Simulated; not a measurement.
# Sr2Pd2Cl2, LDA: a self-consistent calculation at fixed positions

Program: an electronic-structure code (development build), plane waves with its own PAW datasets. The cell is a known structure type with other elements put in, at an estimated volume. It was generated, and needn't be a real material.

## Input

Lengths are in Å, energies in eV and positions fractional. Keys for the starting density, mixing and convergence are left out.

```yaml
crystal:
  lattice:
    - [4.28559988, 0.0, 0.0]
    - [0.0, 4.28559988, 0.0]
    - [0.0, 0.0, 7.27611277]
  atoms:
    - { symbol: Sr, position: [0.0, 0.5, 0.199] }
    - { symbol: Sr, position: [0.5, 0.0, 0.801] }
    - { symbol: Pd, position: [0.0, 0.0, 0.0], spin: 1, spin_axis: [-0.12557, 0.96624, -0.22496] }
    - { symbol: Pd, position: [0.5, 0.5, 0.0], spin: 1, spin_axis: [0.49979, -0.85385, -0.14543] }
    - { symbol: Cl, position: [0.0, 0.5, 0.66] }
    - { symbol: Cl, position: [0.5, 0.0, 0.34] }
kpoints:
  mp_grid: { grid: [4, 4, 3], shift: [0.0, 0.0, 0.0] }
magnetization:
  noncollinear: true
  spin_orbit: false
scf:
  occupations: { method: fermi_dirac }
hamiltonian:
  pseudopotentials: { kind: paw }
  xc: lda
basis:
  ecutwfc: 420
```

## Result

- Free energy: -22670.1131 eV per cell, -3778.3522 eV per atom (its zero depends on the PAW datasets)
- Energy extrapolated to zero smearing: -22670.0752 eV per cell
- Valence electrons: 70
- k-points at the start of the run: 12
- Spin: spinor wavefunctions, with every site's spin moment under 0.01 μB

Electrons near each atom are the smooth valence density's integral over a sphere (radii in Å: Sr 1.40, Pd 1.40, Cl 1.28). The spheres may overlap, only waves up to 11 Å⁻¹ are summed, and the values aren't ionic charges.

| Atom | Electrons |
|---|---|
| Sr 1 | 8.38 |
| Sr 2 | 8.38 |
| Pd 3 | 17.51 |
| Pd 4 | 17.51 |
| Cl 5 | 6.16 |
| Cl 6 | 6.16 |

Long-wave Fourier components of the smooth valence density, as its integral over the cell times exp(-iG·r), in electrons:

| h k l | d, Å | Re | Im |
|---|---|---|---|
| 0 0 1 | 7.276 | 31.9 | 0.00 |
| 0 1 1 | 3.693 | 0.00 | 3.32 |
| 0 1 -1 | 3.693 | 0.00 | -3.32 |
| 1 0 1 | 3.693 | 0.00 | -3.32 |
| 1 0 -1 | 3.693 | 0.00 | 3.32 |
| 0 0 2 | 3.638 | 13.9 | 0.00 |
| 1 1 0 | 3.030 | 7.07 | 0.00 |
| 1 -1 0 | 3.030 | 7.07 | 0.00 |
| 1 1 1 | 2.797 | 22.8 | 0.00 |
| 1 1 -1 | 2.797 | 22.8 | 0.00 |
| 1 -1 1 | 2.797 | 22.8 | 0.00 |
| 1 -1 -1 | 2.797 | 22.8 | 0.00 |
| 0 1 2 | 2.773 | 0.00 | 10.7 |
| 0 1 -2 | 2.773 | 0.00 | -10.7 |

This state isn't known to be the ground state.
